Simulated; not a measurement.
# O2La2SbC, r2SCAN: a self-consistent calculation at fixed positions

Program: an electronic-structure code (development build), plane waves with its own PAW datasets. The cell is a crystal's, with a point defect. It was generated, and needn't be a real material.

## Input

Lengths are in Å, energies in eV and positions fractional. Keys for the starting density, mixing and convergence are left out.

```yaml
crystal:
  lattice:
    - [0.034735, 4.099339, -0.01303]
    - [4.077323, 0.034735, -0.007636]
    - [2.068114, 2.087657, -6.46251]
  atoms:
    - { symbol: O, position: [0.268025, 0.739048, 0.509579] }
    - { symbol: O, position: [0.72668, 0.229372, 0.495477] }
    - { symbol: La, position: [0.363837, 0.3433, 0.334621] }
    - { symbol: La, position: [0.654994, 0.68741, 0.688182] }
    - { symbol: Sb, position: [0.99518, 0.037168, 0.990276] }
    - { symbol: C, position: [0.472027, 0.102228, 0.964174] }
kpoints:
  mp_grid: { grid: [5, 5, 3], shift: [0.5, 0.0, 0.0] }
magnetization:
  spin_polarized: false
scf:
  occupations: { method: fermi_dirac, width: 0.0544 }
  lower_state_search: "off"
hamiltonian:
  pseudopotentials: { kind: paw }
  xc: r2scan
basis:
  ecutwfc: 500
```

## Result

- Free energy: -20422.5208 eV per cell, -3403.7535 eV per atom (its zero depends on the PAW datasets)
- Energy extrapolated to zero smearing: -20422.5130 eV per cell
- Valence electrons: 53
- k-points at the start of the run: 38
- Spin: not polarised

Electrons near each atom are the smooth valence density's integral over a sphere (radii in Å: O 0.95, La 1.40, Sb 1.40, C 1.06). The spheres may overlap, only waves up to 11 Å⁻¹ are summed, and the values aren't ionic charges.

| Atom | Electrons |
|---|---|
| O 1 | 5.78 |
| O 2 | 5.82 |
| La 3 | 8.43 |
| La 4 | 8.40 |
| Sb 5 | 13.47 |
| C 6 | 3.80 |

Long-wave Fourier components of the smooth valence density, as its integral over the cell times exp(-iG·r), in electrons:

| h k l | d, Å | Re | Im |
|---|---|---|---|
| 0 0 1 | 6.452 | -2.41 | 2.34 |
| 1 0 1 | 3.914 | 4.56 | 0.45 |
| 1 0 0 | 3.899 | -0.80 | 0.25 |
| 0 1 1 | 3.892 | 5.81 | -2.00 |
| 0 1 0 | 3.883 | 7.67 | -3.69 |
| 0 0 2 | 3.226 | 15.7 | 2.74 |
| 1 0 2 | 2.977 | 12.7 | -1.69 |
| 0 1 2 | 2.964 | 19.7 | -3.20 |
| 1 0 -1 | 2.958 | 15.0 | 0.02 |
| 0 1 -1 | 2.954 | 17.9 | -4.49 |
| 1 1 1 | 2.915 | 5.01 | -3.22 |
| 1 -1 0 | 2.866 | 5.23 | 1.50 |
| 1 1 2 | 2.664 | 11.1 | 1.01 |
| 1 1 0 | 2.650 | 11.6 | 0.78 |

This state isn't known to be the ground state.
